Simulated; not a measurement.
# Cl6K2Mn, a composed functional +U: a self-consistent calculation at fixed positions

Program: an electronic-structure code (development build), plane waves with its own PAW datasets. The cell is strained, with displaced atoms. It was generated, and needn't be a real material.

## Input

Lengths are in Å, energies in eV and positions fractional. Keys for the starting density, mixing and convergence are left out.

```yaml
crystal:
  lattice:
    - [-0.088708, 4.699496, 4.696844]
    - [4.805161, -0.110296, 4.718431]
    - [4.765503, 4.681425, -0.070637]
  atoms:
    - { symbol: Cl, position: [0.791154, 0.243783, 0.222715] }
    - { symbol: Cl, position: [0.229107, 0.762435, 0.24976] }
    - { symbol: Cl, position: [0.22337, 0.766777, 0.760882] }
    - { symbol: Cl, position: [0.766349, 0.233715, 0.765187] }
    - { symbol: Cl, position: [0.216847, 0.214919, 0.77546] }
    - { symbol: Cl, position: [0.743246, 0.749409, 0.259286] }
    - { symbol: K, position: [0.273291, 0.219102, 0.238202] }
    - { symbol: K, position: [0.744554, 0.753135, 0.751117] }
    - { symbol: Mn, position: [0.96229, 0.010768, 0.013772] }
kpoints:
  mp_grid: { grid: [3, 3, 3], shift: [0.0, 0.5, 0.5] }
magnetization:
  spin_polarized: false
scf:
  occupations: { method: fermi_dirac, width: 0.0155 }
  lower_state_search: "off"
hamiltonian:
  pseudopotentials: { kind: paw }
  xc:
    exchange: { pbe: { weight: 1.0, kappa: 0.462, mu: 0.22 } }
    correlation: { pbe: { weight: 1.0, beta: 0.0851 } }
  hubbard:
    projectors: all-electron-ortho-atomic
    sites: [{ species: Mn, l: d, u_eff: 5.28 }]
basis:
  ecutwfc: 420
```

## Result

- Free energy: -13393.9017 eV per cell, -1488.2113 eV per atom (its zero depends on the PAW datasets)
- Energy extrapolated to zero smearing: -13393.8930 eV per cell
- Valence electrons: 75
- k-points at the start of the run: 14
- Spin: not polarised

Electrons near each atom are the smooth valence density's integral over a sphere (radii in Å: Cl 1.28, K 1.40, Mn 1.40). The spheres may overlap, only waves up to 11 Å⁻¹ are summed, and the values aren't ionic charges.

| Atom | Electrons |
|---|---|
| Cl 1 | 6.26 |
| Cl 2 | 6.15 |
| Cl 3 | 6.15 |
| Cl 4 | 6.28 |
| Cl 5 | 6.23 |
| Cl 6 | 6.19 |
| K 7 | 7.81 |
| K 8 | 7.80 |
| Mn 9 | 15.06 |

Eigenvalues of the Hubbard occupation matrices (for one spin):

- Mn 9 3d: 0.13 0.35 0.36 0.94 0.98

Long-wave Fourier components of the smooth valence density, as the integral over the cell of the density times exp(-iG·r), in electrons:

| h k l | d, Å | Re | Im |
|---|---|---|---|
| 0 1 0 | 5.576 | 17.7 | -0.57 |
| 1 0 0 | 5.541 | 16.2 | 3.14 |
| 0 0 1 | 5.516 | 16.1 | -1.16 |
| 1 1 1 | 5.407 | 14.3 | 1.22 |
| 0 1 1 | 4.828 | 9.95 | -4.13 |
| 1 0 1 | 4.744 | 9.62 | 2.78 |
| 1 1 0 | 4.742 | 9.82 | -1.31 |
| 1 -1 0 | 3.430 | 13.7 | 1.97 |
| 1 0 -1 | 3.401 | 14.0 | 1.90 |
| 0 1 -1 | 3.387 | 14.2 | -2.14 |
| 1 2 1 | 3.365 | 14.0 | 0.37 |
| 1 1 2 | 3.339 | 13.7 | 1.53 |
| 2 1 1 | 3.321 | 13.6 | 1.08 |
| 1 -1 -1 | 2.927 | 10.2 | 3.74 |

This state isn't known to be the ground state. Spin polarisation was switched off, and a magnetic state may lie much lower.
